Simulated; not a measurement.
# Si2Mo, r2SCAN with spin-orbit coupling: a self-consistent calculation at fixed positions

Program: an electronic-structure code (development build), plane waves with its own PAW datasets. The cell is a known structure type with other elements put in, then strained and with its atoms displaced. It was generated, and needn't be a real material.

## Input

Lengths are in Å, energies in eV and positions fractional. Keys for the starting density, mixing and convergence are left out.

```yaml
crystal:
  lattice:
    - [0.068029, 3.230127, 0.007315]
    - [3.179028, 0.068029, -0.027598]
    - [1.657148, 1.640167, -4.19003]
  atoms:
    - { symbol: Si, position: [0.329408, 0.311121, 0.344099] }
    - { symbol: Si, position: [0.688915, 0.683125, 0.659491] }
    - { symbol: Mo, position: [0.027829, 0.993354, 0.003542], spin: 2, spin_axis: [0.34559, 0.34205, -0.87382] }
kpoints:
  mp_grid: { grid: [6, 6, 4], shift: [0.5, 0.5, 0.5] }
magnetization:
  noncollinear: true
  spin_orbit: true
scf:
  occupations: { method: fermi_dirac }
hamiltonian:
  pseudopotentials: { kind: paw_fr }
  xc: r2scan
basis:
  ecutwfc: 500
```

## Result

- Free energy: -6240.5938 eV per cell, -2080.1979 eV per atom (its zero depends on the PAW datasets)
- Energy extrapolated to zero smearing: -6240.5825 eV per cell
- Valence electrons: 22
- k-points at the start of the run: 144
- Spin: spinor wavefunctions, with every site's spin moment under 0.01 μB

Electrons near each atom are the smooth valence density's integral over a sphere (radii in Å: Si 1.40, Mo 1.40). The spheres may overlap, only waves up to 11 Å⁻¹ are summed, and the values aren't ionic charges.

| Atom | Electrons |
|---|---|
| Si 1 | 3.62 |
| Si 2 | 3.60 |
| Mo 3 | 12.80 |

Long-wave Fourier components of the smooth valence density, as its integral over the cell times exp(-iG·r), in electrons:

| h k l | d, Å | Re | Im |
|---|---|---|---|
| 0 0 1 | 4.179 | 7.88 | -0.20 |
| 1 0 0 | 3.016 | 6.75 | -1.32 |
| 1 0 1 | 3.006 | 6.49 | -1.46 |
| 0 1 1 | 2.986 | 6.53 | 0.14 |
| 0 1 0 | 2.953 | 6.81 | 0.31 |
| 1 1 1 | 2.314 | 6.07 | -0.88 |
| 1 -1 0 | 2.217 | 5.39 | -1.13 |
| 1 0 -1 | 2.114 | 4.85 | -0.71 |
| 0 1 2 | 2.112 | 4.91 | -0.01 |
| 1 0 2 | 2.104 | 4.73 | -1.02 |
| 0 0 2 | 2.090 | 4.47 | -0.20 |
| 0 1 -1 | 2.077 | 4.67 | 0.29 |
| 1 1 2 | 2.032 | 4.34 | -0.78 |
| 1 1 0 | 2.017 | 4.29 | -0.58 |

This state isn't known to be the ground state.
